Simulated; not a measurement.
# Pr3Co3Pt3, PBE: a self-consistent calculation at fixed positions

Program: an electronic-structure code (development build), plane waves with its own PAW datasets. The cell is a known structure type with other elements put in, then strained and with its atoms displaced. It was generated, and needn't be a real material.

## Input

Lengths are in Å, energies in eV and positions fractional. Keys for the starting density, mixing and convergence are left out.

```yaml
crystal:
  lattice:
    - [7.437438, -0.069613, -0.067332]
    - [-3.779006, 6.231677, -0.010239]
    - [-0.036932, -0.027807, 3.984632]
  atoms:
    - { symbol: Pr, position: [0.586492, 0.004541, 0.995777] }
    - { symbol: Pr, position: [0.416315, 0.410964, 0.996537] }
    - { symbol: Pr, position: [0.996813, 0.586073, 0.008212] }
    - { symbol: Co, position: [0.244002, 0.999228, 0.49934] }
    - { symbol: Co, position: [0.747551, 0.752426, 0.501305] }
    - { symbol: Co, position: [0.992045, 0.232912, 0.491924] }
    - { symbol: Pt, position: [0.997691, 0.9961, 0.98979] }
    - { symbol: Pt, position: [0.661075, 0.338702, 0.510176] }
    - { symbol: Pt, position: [0.324389, 0.661026, 0.498379] }
kpoints:
  mp_grid: { grid: [3, 3, 5], shift: [0.0, 0.5, 0.5] }
magnetization:
  spin_polarized: false
scf:
  occupations: { method: fermi_dirac }
  lower_state_search: "off"
hamiltonian:
  pseudopotentials: { kind: paw }
  xc: pbe
basis:
  ecutwfc: 420
```

## Result

- Free energy: -73753.5218 eV per cell, -8194.8358 eV per atom (its zero depends on the PAW datasets)
- Energy extrapolated to zero smearing: -73752.8634 eV per cell
- Valence electrons: 144
- k-points at the start of the run: 23
- Spin: not polarised

Electrons near each atom are the smooth valence density's integral over a sphere (radii in Å: Pr 1.40, Co 1.39, Pt 1.40). The spheres may overlap, only waves up to 11 Å⁻¹ are summed, and the values aren't ionic charges.

| Atom | Electrons |
|---|---|
| Pr 1 | 10.46 |
| Pr 2 | 10.47 |
| Pr 3 | 10.46 |
| Co 4 | 16.34 |
| Co 5 | 16.36 |
| Co 6 | 16.33 |
| Pt 7 | 16.98 |
| Pt 8 | 17.06 |
| Pt 9 | 17.01 |

Long-wave Fourier components of the smooth valence density, as its integral over the cell times exp(-iG·r), in electrons:

| h k l | d, Å | Re | Im |
|---|---|---|---|
| 1 -1 0 | 6.431 | 10.4 | -1.15 |
| 1 0 0 | 6.322 | 8.88 | 0.68 |
| 0 1 0 | 6.196 | 9.40 | 0.08 |
| 0 0 1 | 3.984 | -32.8 | 0.90 |
| 2 -1 0 | 3.718 | 15.1 | 15.4 |
| 1 -2 0 | 3.641 | 16.4 | -10.9 |
| 1 1 0 | 3.582 | 17.9 | -12.1 |
| 1 0 -1 | 3.406 | 6.51 | 1.17 |
| 1 -1 -1 | 3.400 | 3.22 | -1.34 |
| 1 -1 1 | 3.374 | 5.52 | 0.35 |
| 0 1 -1 | 3.373 | 4.99 | -0.81 |
| 1 0 1 | 3.336 | 4.54 | -0.59 |
| 0 1 1 | 3.329 | 5.32 | 0.46 |
| 2 -2 0 | 3.215 | -1.92 | -0.07 |

This state isn't known to be the ground state.
